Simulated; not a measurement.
# Sr6Ga2N6, PBEsol: a self-consistent calculation at fixed positions

Program: an electronic-structure code (development build), plane waves with its own PAW datasets. The cell is strained, with displaced atoms. It was generated, and needn't be a real material.

## Input

Lengths are in Å, energies in eV and positions fractional. Keys for the starting density, mixing and convergence are left out.

```yaml
crystal:
  lattice:
    - [7.553017, 0.003628, -0.021687]
    - [-3.773366, 6.520563, 0.025587]
    - [-0.01547, 0.012144, 5.305646]
  atoms:
    - { symbol: Sr, position: [0.360265, 0.297849, 0.237036] }
    - { symbol: Sr, position: [0.088254, 0.380289, 0.735223] }
    - { symbol: Sr, position: [0.733666, 0.102219, 0.253474] }
    - { symbol: Sr, position: [0.655667, 0.739326, 0.741607] }
    - { symbol: Sr, position: [0.933806, 0.636385, 0.271367] }
    - { symbol: Sr, position: [0.282431, 0.926922, 0.737237] }
    - { symbol: Ga, position: [0.308196, 0.645422, 0.235916] }
    - { symbol: Ga, position: [0.638619, 0.318582, 0.723743] }
    - { symbol: "N", position: [0.106827, 0.422005, 0.248106] }
    - { symbol: "N", position: [0.704023, 0.084358, 0.766474] }
    - { symbol: "N", position: [0.61991, 0.693516, 0.263452] }
    - { symbol: "N", position: [0.954617, 0.633639, 0.77769] }
    - { symbol: "N", position: [0.307982, 0.894615, 0.259654] }
    - { symbol: "N", position: [0.372279, 0.29254, 0.749698] }
kpoints:
  mp_grid: { grid: [3, 3, 4], shift: [0.5, 0.5, 0.5] }
magnetization:
  spin_polarized: false
scf:
  occupations: { method: fermi_dirac, width: 0.0631 }
  lower_state_search: "off"
hamiltonian:
  pseudopotentials: { kind: paw }
  xc: pbesol
basis:
  ecutwfc: 420
```

## Result

- Free energy: -30717.7428 eV per cell, -2194.1245 eV per atom (its zero depends on the PAW datasets)
- Energy extrapolated to zero smearing: -30717.7424 eV per cell
- Valence electrons: 116
- k-points at the start of the run: 18
- Spin: not polarised

Electrons near each atom are the smooth valence density's integral over a sphere (radii in Å: Sr 1.40, Ga 1.40, N 1.02). The spheres may overlap, only waves up to 11 Å⁻¹ are summed, and the values aren't ionic charges.

| Atom | Electrons |
|---|---|
| Sr 1 | 8.18 |
| Sr 2 | 8.19 |
| Sr 3 | 8.11 |
| Sr 4 | 8.16 |
| Sr 5 | 8.23 |
| Sr 6 | 8.24 |
| Ga 7 | 13.47 |
| Ga 8 | 12.34 |
| N 9 | 5.07 |
| N 10 | 4.68 |
| N 11 | 4.62 |
| N 12 | 4.62 |
| N 13 | 4.74 |
| N 14 | 4.73 |

Long-wave Fourier components of the smooth valence density, as the integral over the cell of the density times exp(-iG·r), in electrons:

| h k l | d, Å | Re | Im |
|---|---|---|---|
| 1 0 0 | 6.539 | -11.2 | -4.04 |
| 1 -1 0 | 6.534 | -14.8 | 0.64 |
| 0 1 0 | 6.522 | -15.0 | 0.13 |
| 0 0 1 | 5.306 | -2.43 | -0.17 |
| 1 -1 -1 | 4.133 | -16.3 | 0.56 |
| 1 0 -1 | 4.125 | 15.8 | 0.34 |
| 0 1 1 | 4.125 | 15.8 | 6.16 |
| 1 0 1 | 4.114 | -14.9 | -4.14 |
| 0 1 -1 | 4.107 | -15.3 | -4.36 |
| 1 -1 1 | 4.104 | 17.3 | 3.77 |
| 2 -1 0 | 3.776 | -6.75 | 4.41 |
| 1 1 0 | 3.770 | -4.72 | 10.3 |
| 1 -2 0 | 3.767 | -2.94 | -1.35 |
| 2 0 0 | 3.270 | -17.3 | -3.73 |

This state isn't known to be the ground state.
